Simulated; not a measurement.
# BrC2O2F, PBE: a self-consistent calculation at fixed positions

Program: an electronic-structure code (development build), plane waves with its own PAW datasets. The system is an isolated atom, molecule or cluster in a periodic box.

## Input

Lengths are in Å, energies in eV and positions fractional. Keys for the starting density, mixing and convergence are left out.

```yaml
crystal:
  lattice:
    - [11.311131, 0.0, 0.0]
    - [0.0, 11.607732, 0.0]
    - [0.0, 0.0, 12.679702]
  atoms:
    - { symbol: Br, position: [0.533730495, 0.466674474, 0.568725269] }
    - { symbol: C, position: [0.434443596, 0.562254487, 0.62789822] }
    - { symbol: O, position: [0.368784518, 0.640638686, 0.671019891] }
    - { symbol: C, position: [0.54624132, 0.446918985, 0.412237447] }
    - { symbol: O, position: [0.551133287, 0.439408438, 0.328980109] }
    - { symbol: F, position: [0.631215482, 0.359361314, 0.650843725] }
kpoints:
  mp_grid: { grid: [1, 1, 1], shift: [0.0, 0.0, 0.0] }
magnetization:
  spin_polarized: false
scf:
  occupations: { method: fermi_dirac }
  lower_state_search: "off"
hamiltonian:
  pseudopotentials: { kind: paw }
  xc: pbe
basis:
  ecutwfc: 420
```

## Result

- Free energy: -5218.4343 eV per cell, -869.7390 eV per atom (its zero depends on the PAW datasets)
- Energy extrapolated to zero smearing: -5218.4341 eV per cell
- Valence electrons: 34
- k-points at the start of the run: 1
- Spin: not polarised

Electrons near each atom are the smooth valence density's integral over a sphere (radii in Å: Br 1.40, C 1.06, O 0.95, F 0.96). The spheres may overlap, only waves up to 11 Å⁻¹ are summed, and the values aren't ionic charges.

| Atom | Electrons |
|---|---|
| Br 1 | 6.68 |
| C 2 | 4.37 |
| O 3 | 5.70 |
| C 4 | 5.34 |
| O 5 | 6.12 |
| F 6 | 6.65 |

Long-wave Fourier components of the smooth valence density, as its integral over the cell times exp(-iG·r), in electrons:

| h k l | d, Å | Re | Im |
|---|---|---|---|
| 0 0 1 | 12.680 | -21.4 | 9.46 |
| 0 1 0 | 11.608 | -26.9 | -4.20 |
| 1 0 0 | 11.311 | -27.6 | 3.62 |
| 0 1 1 | 8.562 | 14.9 | -2.12 |
| 0 1 -1 | 8.562 | 19.9 | 8.51 |
| 1 0 1 | 8.441 | 20.0 | -8.48 |
| 1 0 -1 | 8.441 | 15.6 | 2.82 |
| 1 1 0 | 8.101 | 31.7 | 0.62 |
| 1 -1 0 | 8.101 | 13.3 | -6.78 |
| 1 1 1 | 6.827 | -19.6 | 8.39 |
| 1 1 -1 | 6.827 | -20.1 | -9.18 |
| 1 -1 1 | 6.827 | -14.2 | 2.19 |
| 1 -1 -1 | 6.827 | -5.31 | 7.90 |
| 0 0 2 | 6.340 | -3.38 | -11.2 |

This state isn't known to be the ground state.
